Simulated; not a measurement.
# ZrI2, RPBE with spin-orbit coupling: a self-consistent calculation at fixed positions

Program: an electronic-structure code (development build), plane waves with its own PAW datasets. The cell is a known structure type with other elements put in, at an estimated volume. It was generated, and needn't be a real material.

## Input

Lengths are in Å, energies in eV and positions fractional. Keys for the starting density, mixing and convergence are left out.

```yaml
crystal:
  lattice:
    - [2.017373, 3.494191, 0.0]
    - [-2.017373, 3.494191, 0.0]
    - [0.0, 0.0, 6.775519]
  atoms:
    - { symbol: Zr, position: [0.0, 0.0, 0.0] }
    - { symbol: I, position: [0.33333, 0.33334, 0.25] }
    - { symbol: I, position: [0.66667, 0.66666, 0.75] }
kpoints:
  mp_grid: { grid: [5, 5, 3], shift: [0.0, 0.0, 0.5] }
magnetization:
  noncollinear: true
  spin_orbit: true
scf:
  occupations: { method: gaussian, width: 0.0494 }
hamiltonian:
  pseudopotentials: { kind: paw_fr }
  xc: rpbe
basis:
  ecutwfc: 420
```

## Result

- Free energy: -19243.3510 eV per cell, -6414.4503 eV per atom (its zero depends on the PAW datasets)
- Energy extrapolated to zero smearing: -19243.3491 eV per cell
- Valence electrons: 46
- k-points at the start of the run: 12
- Spin: spinor wavefunctions, with every site's spin moment under 0.01 μB

Electrons near each atom are the smooth valence density's integral over a sphere (radii in Å: Zr 1.40, I 1.40). The spheres may overlap, only waves up to 11 Å⁻¹ are summed, and the values aren't ionic charges.

| Atom | Electrons |
|---|---|
| Zr 1 | 10.11 |
| I 2 | 15.22 |
| I 3 | 15.22 |

Long-wave Fourier components of the smooth valence density, as the integral over the cell of the density times exp(-iG·r), in electrons:

| h k l | d, Å | Re | Im |
|---|---|---|---|
| 0 0 1 | 6.776 | 10.2 | 0.00 |
| 0 1 0 | 3.494 | -4.41 | 0.00 |
| 1 0 0 | 3.494 | -4.41 | 0.00 |
| 1 1 0 | 3.494 | -4.41 | 0.00 |
| 0 0 2 | 3.388 | -15.6 | 0.00 |
| 0 1 1 | 3.106 | -11.9 | 0.00 |
| 0 1 -1 | 3.106 | 24.1 | 0.00 |
| 1 0 1 | 3.106 | -11.9 | 0.00 |
| 1 0 -1 | 3.106 | 24.1 | 0.00 |
| 1 1 1 | 3.106 | 24.1 | 0.00 |
| 1 1 -1 | 3.106 | -11.9 | 0.00 |
| 0 1 2 | 2.432 | 12.7 | 0.00 |
| 0 1 -2 | 2.432 | 12.6 | 0.00 |
| 1 0 2 | 2.432 | 12.7 | 0.00 |

This state isn't known to be the ground state.
